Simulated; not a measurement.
# In2Ce4Ge4, PBE: a self-consistent calculation at fixed positions

Program: an electronic-structure code (development build), plane waves with its own PAW datasets. The cell is strained, with displaced atoms. It was generated, and needn't be a real material.

## Input

Lengths are in Å, energies in eV and positions fractional. Keys for the starting density, mixing and convergence are left out.

```yaml
crystal:
  lattice:
    - [7.913634, 0.157841, -0.061212]
    - [0.157841, 7.784031, 0.146949]
    - [-0.035458, 0.085123, 4.446843]
  atoms:
    - { symbol: In, position: [0.020772, 0.998992, 0.018408] }
    - { symbol: In, position: [0.508832, 0.536884, 0.979191] }
    - { symbol: Ce, position: [0.201706, 0.676323, 0.54674], spin: 1.0 }
    - { symbol: Ce, position: [0.361395, 0.213353, 0.483874], spin: 1.0 }
    - { symbol: Ce, position: [0.807168, 0.289921, 0.494703], spin: 1.0 }
    - { symbol: Ce, position: [0.681099, 0.793409, 0.493632], spin: 1.0 }
    - { symbol: Ge, position: [0.380859, 0.89589, 0.055489] }
    - { symbol: Ge, position: [0.100517, 0.415472, 0.980543] }
    - { symbol: Ge, position: [0.621159, 0.140775, 0.022173] }
    - { symbol: Ge, position: [0.83936, 0.582214, 0.01749] }
kpoints:
  mp_grid: { grid: [3, 3, 4], shift: [0.0, 0.5, 0.0] }
magnetization:
  spin_polarized: true
scf:
  occupations: { method: fermi_dirac }
hamiltonian:
  pseudopotentials: { kind: paw }
  xc: pbe
basis:
  ecutwfc: 420
```

## Result

- Free energy: -54682.9731 eV per cell, -5468.2973 eV per atom (its zero depends on the PAW datasets)
- Energy extrapolated to zero smearing: -54682.5461 eV per cell
- Valence electrons: 130
- k-points at the start of the run: 19
- Spin: collinear
- Total spin moment of the cell: about 3.4 μB

Electrons near each atom are the smooth valence density's integral over a sphere (radii in Å: In 1.40, Ce 1.40, Ge 1.40). The spheres may overlap, only waves up to 11 Å⁻¹ are summed, and the values aren't ionic charges. The spin moments are the program's own, from other spheres that don't overlap.

| Atom | Electrons | Spin moment, μB |
|---|---|---|
| In 1 | 11.34 | 0.00 |
| In 2 | 11.53 | 0.00 |
| Ce 3 | 9.31 | 0.79 |
| Ce 4 | 9.29 | 0.84 |
| Ce 5 | 9.32 | 0.65 |
| Ce 6 | 9.31 | 0.79 |
| Ge 7 | 12.88 | -0.01 |
| Ge 8 | 12.93 | -0.01 |
| Ge 9 | 12.97 | -0.01 |
| Ge 10 | 13.07 | -0.01 |

Long-wave Fourier components of the smooth valence density, as its integral over the cell times exp(-iG·r), in electrons:

| h k l | d, Å | Re | Im |
|---|---|---|---|
| 1 0 0 | 7.908 | -5.88 | 3.91 |
| 0 1 0 | 7.775 | -5.72 | -0.42 |
| 1 1 0 | 5.660 | -6.15 | -5.28 |
| 1 -1 0 | 5.435 | -14.1 | -2.26 |
| 0 0 1 | 4.444 | 35.6 | -4.44 |
| 2 0 0 | 3.954 | 2.22 | -1.96 |
| 0 1 1 | 3.924 | -2.63 | -6.71 |
| 1 0 -1 | 3.902 | 0.04 | -1.59 |
| 0 2 0 | 3.888 | 8.09 | -5.66 |
| 1 0 1 | 3.847 | 3.78 | 4.60 |
| 0 1 -1 | 3.796 | -2.22 | 7.85 |
| 2 1 0 | 3.584 | -3.42 | -3.15 |
| 1 2 0 | 3.546 | 25.9 | 2.16 |
| 1 1 1 | 3.523 | -5.44 | -6.72 |

This state isn't known to be the ground state. An open f shell has many self-consistent states, and a run often ends in a higher one.
